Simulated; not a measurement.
# Bi3BaRb2Sb2, a composed functional: a self-consistent calculation at fixed positions

Program: an electronic-structure code (development build), plane waves with its own PAW datasets. The cell is a stack of two films. It was generated, and needn't be a real material.

## Input

Lengths are in Å, energies in eV and positions fractional. Keys for the starting density, mixing and convergence are left out.

```yaml
crystal:
  lattice:
    - [4.925669, -0.002857, -0.011109]
    - [0.002857, -4.892388, 0.043405]
    - [-0.028037, -0.109547, 12.355689]
  atoms:
    - { symbol: Bi, position: [0.001263, 0.868408, 0.123713] }
    - { symbol: Bi, position: [0.555143, 0.908508, 0.310426] }
    - { symbol: Bi, position: [0.506826, 0.336793, 0.099722] }
    - { symbol: Ba, position: [0.029589, 0.32415, 0.297064] }
    - { symbol: Rb, position: [0.142675, 0.713759, 0.585888] }
    - { symbol: Rb, position: [0.593584, 0.267348, 0.858575] }
    - { symbol: Sb, position: [0.576987, 0.221606, 0.571083] }
    - { symbol: Sb, position: [0.158087, 0.76323, 0.861496] }
kpoints:
  mp_grid: { grid: [4, 4, 2], shift: [0.5, 0.0, 0.5] }
magnetization:
  spin_polarized: false
scf:
  occupations: { method: fermi_dirac }
  lower_state_search: "off"
hamiltonian:
  pseudopotentials: { kind: paw }
  xc: { exchange: r2scan, correlation: pbesol }
basis:
  ecutwfc: 500
```

## Result

- Free energy: -62837.7846 eV per cell, -7854.7231 eV per atom (its zero depends on the PAW datasets)
- Energy extrapolated to zero smearing: -62837.6714 eV per cell
- Valence electrons: 103
- k-points at the start of the run: 16
- Spin: not polarised

Electrons near each atom are the smooth valence density's integral over a sphere (radii in Å: Bi 1.40, Ba 1.40, Rb 1.40, Sb 1.40). The spheres may overlap, only waves up to 11 Å⁻¹ are summed, and the values aren't ionic charges.

| Atom | Electrons |
|---|---|
| Bi 1 | 12.80 |
| Bi 2 | 12.90 |
| Bi 3 | 12.81 |
| Ba 4 | 7.49 |
| Rb 5 | 7.52 |
| Rb 6 | 7.56 |
| Sb 7 | 13.00 |
| Sb 8 | 13.00 |

Long-wave Fourier components of the smooth valence density, as its integral over the cell times exp(-iG·r), in electrons:

| h k l | d, Å | Re | Im |
|---|---|---|---|
| 0 0 1 | 12.354 | 8.16 | -12.3 |
| 0 0 2 | 6.177 | -3.26 | -8.32 |
| 1 0 0 | 4.926 | -10.1 | -2.77 |
| 0 1 0 | 4.892 | 9.66 | -0.84 |
| 1 0 -1 | 4.582 | 0.48 | -7.01 |
| 0 1 1 | 4.576 | -4.11 | -1.21 |
| 1 0 1 | 4.568 | 15.7 | -4.45 |
| 0 1 -1 | 4.521 | -0.91 | 13.8 |
| 0 0 3 | 4.118 | -13.6 | 15.4 |
| 0 1 2 | 3.869 | -15.9 | -4.93 |
| 1 0 -2 | 3.860 | -9.09 | -0.91 |
| 1 0 2 | 3.843 | -0.15 | 1.85 |
| 0 1 -2 | 3.802 | 5.61 | -10.1 |
| 1 1 0 | 3.473 | 17.6 | 30.4 |

This state isn't known to be the ground state.
